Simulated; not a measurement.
# ErF6SbBa2, RPBE +U: a self-consistent calculation at fixed positions

Program: an electronic-structure code (development build), plane waves with its own PAW datasets. The cell is a slab in vacuum. It was generated, and needn't be a real material.

## Input

Lengths are in Å, energies in eV and positions fractional. Keys for the starting density, mixing and convergence are left out.

```yaml
crystal:
  lattice:
    - [6.210796, 0.0, 0.0]
    - [-3.107699, -5.30075, 0.0]
    - [0.0, 0.0, 15.991474]
  atoms:
    - { symbol: Er, position: [0.365508, 0.734394, 0.189827] }
    - { symbol: F, position: [0.094706, 0.310613, 0.112466] }
    - { symbol: F, position: [0.942213, 0.50949, 0.286435] }
    - { symbol: F, position: [0.491418, 0.038719, 0.283077] }
    - { symbol: F, position: [0.701996, 0.924902, 0.097258] }
    - { symbol: F, position: [0.057781, 0.826667, 0.109853] }
    - { symbol: F, position: [0.476487, 0.488913, 0.280931] }
    - { symbol: Sb, position: [0.96655, 0.095482, 0.039515] }
    - { symbol: Ba, position: [0.637897, 0.395867, 0.126622] }
    - { symbol: Ba, position: [0.996359, 0.05814, 0.27861] }
kpoints:
  mp_grid: { grid: [4, 4, 1], shift: [0.0, 0.5, 0.0] }
magnetization:
  spin_polarized: true
scf:
  occupations: { method: fermi_dirac }
hamiltonian:
  pseudopotentials: { kind: paw }
  xc: rpbe
  hubbard:
    projectors: all-electron-ortho-atomic
    sites: [{ species: Er, l: f, u_eff: 2.52 }]
basis:
  ecutwfc: 420
```

## Result

- Free energy: -35375.4866 eV per cell, -3537.5487 eV per atom (its zero depends on the PAW datasets)
- Energy extrapolated to zero smearing: -35375.4150 eV per cell
- Valence electrons: 99
- k-points at the start of the run: 8
- Spin: collinear
- Total spin moment of the cell: about 1.9 μB

Electrons near each atom are the smooth valence density's integral over a sphere (radii in Å: Er 1.40, F 0.96, Sb 1.40, Ba 1.40). The spheres may overlap, only waves up to 11 Å⁻¹ are summed, and the values aren't ionic charges. The spin moments are the program's own, from other spheres that don't overlap.

| Atom | Electrons | Spin moment, μB |
|---|---|---|
| Er 1 | 20.10 | 2.02 |
| F 2 | 7.01 | 0.00 |
| F 3 | 6.64 | 0.00 |
| F 4 | 6.68 | 0.00 |
| F 5 | 6.94 | 0.00 |
| F 6 | 6.70 | 0.00 |
| F 7 | 6.66 | 0.00 |
| Sb 8 | 14.89 | 0.00 |
| Ba 9 | 7.39 | -0.01 |
| Ba 10 | 7.30 | -0.02 |

Eigenvalues of the Hubbard occupation matrices (spin up; spin down):

- Er 1 4f: 0.99 0.99 1.00 1.00 1.00 1.00 1.00; 0.00 0.00 0.97 0.98 0.99 0.99 0.99

Long-wave Fourier components of the smooth valence density, as its integral over the cell times exp(-iG·r), in electrons:

| h k l | d, Å | Re | Im |
|---|---|---|---|
| 0 0 1 | 15.992 | 39.1 | -73.0 |
| 0 0 2 | 7.996 | -24.7 | -36.9 |
| 1 -1 0 | 5.360 | -0.64 | 20.3 |
| 1 0 0 | 5.358 | 4.38 | -4.90 |
| 0 0 3 | 5.330 | -5.64 | -0.51 |
| 0 1 0 | 5.301 | 8.58 | 6.27 |
| 1 -1 1 | 5.082 | 18.4 | 21.6 |
| 1 -1 -1 | 5.082 | -5.53 | 7.15 |
| 1 0 1 | 5.080 | 3.52 | 6.90 |
| 1 0 -1 | 5.080 | 19.2 | -4.93 |
| 0 1 1 | 5.032 | 21.4 | 0.56 |
| 0 1 -1 | 5.032 | 0.85 | 0.18 |
| 1 -1 2 | 4.452 | 29.8 | 1.60 |
| 1 -1 -2 | 4.452 | 2.52 | 1.05 |

This state isn't known to be the ground state. An open f shell has many self-consistent states, and a run often ends in a higher one.
